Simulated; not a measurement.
# IrCs2ClF5, PBE: a self-consistent calculation at fixed positions

Program: an electronic-structure code (development build), plane waves with its own PAW datasets. The cell is a crystal's, with a point defect. It was generated, and needn't be a real material.

## Input

Lengths are in Å, energies in eV and positions fractional. Keys for the starting density, mixing and convergence are left out.

```yaml
crystal:
  lattice:
    - [6.244059, -0.024846, -0.011435]
    - [-3.143547, 5.398686, 0.011301]
    - [-0.009175, 0.005174, 5.009577]
  atoms:
    - { symbol: Ir, position: [0.003153, 0.99793, 0.503124] }
    - { symbol: Cs, position: [0.65515, 0.336072, 0.206706] }
    - { symbol: Cs, position: [0.318437, 0.669837, 0.802739] }
    - { symbol: Cl, position: [0.160158, 0.30314, 0.282131] }
    - { symbol: F, position: [0.704728, 0.861644, 0.285615] }
    - { symbol: F, position: [0.15943, 0.848491, 0.277604] }
    - { symbol: F, position: [0.300568, 0.133388, 0.692176] }
    - { symbol: F, position: [0.847048, 0.717094, 0.701927] }
    - { symbol: F, position: [0.857762, 0.156924, 0.716809] }
kpoints:
  mp_grid: { grid: [4, 4, 4], shift: [0.5, 0.5, 0.5] }
magnetization:
  spin_polarized: false
scf:
  occupations: { method: fermi_dirac, width: 0.0618 }
  lower_state_search: "off"
hamiltonian:
  pseudopotentials: { kind: paw }
  xc: pbe
basis:
  ecutwfc: 420
```

## Result

- Free energy: -28400.2866 eV per cell, -3155.5874 eV per atom (its zero depends on the PAW datasets)
- Energy extrapolated to zero smearing: -28400.2262 eV per cell
- Valence electrons: 77
- k-points at the start of the run: 32
- Spin: not polarised

Electrons near each atom are the smooth valence density's integral over a sphere (radii in Å: Ir 1.40, Cs 1.40, Cl 1.28, F 0.96). The spheres may overlap, only waves up to 11 Å⁻¹ are summed, and the values aren't ionic charges.

| Atom | Electrons |
|---|---|
| Ir 1 | 17.23 |
| Cs 2 | 6.72 |
| Cs 3 | 6.71 |
| Cl 4 | 6.75 |
| F 5 | 6.72 |
| F 6 | 6.69 |
| F 7 | 6.77 |
| F 8 | 6.81 |
| F 9 | 6.70 |

Long-wave Fourier components of the smooth valence density, as its integral over the cell times exp(-iG·r), in electrons:

| h k l | d, Å | Re | Im |
|---|---|---|---|
| 1 -1 0 | 5.421 | 18.1 | -1.44 |
| 0 1 0 | 5.386 | 20.6 | 1.33 |
| 1 0 0 | 5.383 | 18.4 | -0.55 |
| 0 0 1 | 5.010 | -19.2 | 0.58 |
| 1 -1 -1 | 3.687 | -14.8 | 0.83 |
| 0 1 1 | 3.672 | -13.9 | 0.37 |
| 1 -1 1 | 3.671 | -16.1 | 2.22 |
| 1 0 -1 | 3.671 | -14.4 | -2.23 |
| 0 1 -1 | 3.664 | -17.2 | -0.41 |
| 1 0 1 | 3.663 | -14.4 | 2.04 |
| 1 -2 0 | 3.123 | 8.42 | -1.59 |
| 2 -1 0 | 3.122 | 4.14 | 2.56 |
| 1 1 0 | 3.102 | 8.60 | 0.82 |
| 2 -2 0 | 2.710 | -6.94 | -2.33 |

This state isn't known to be the ground state.
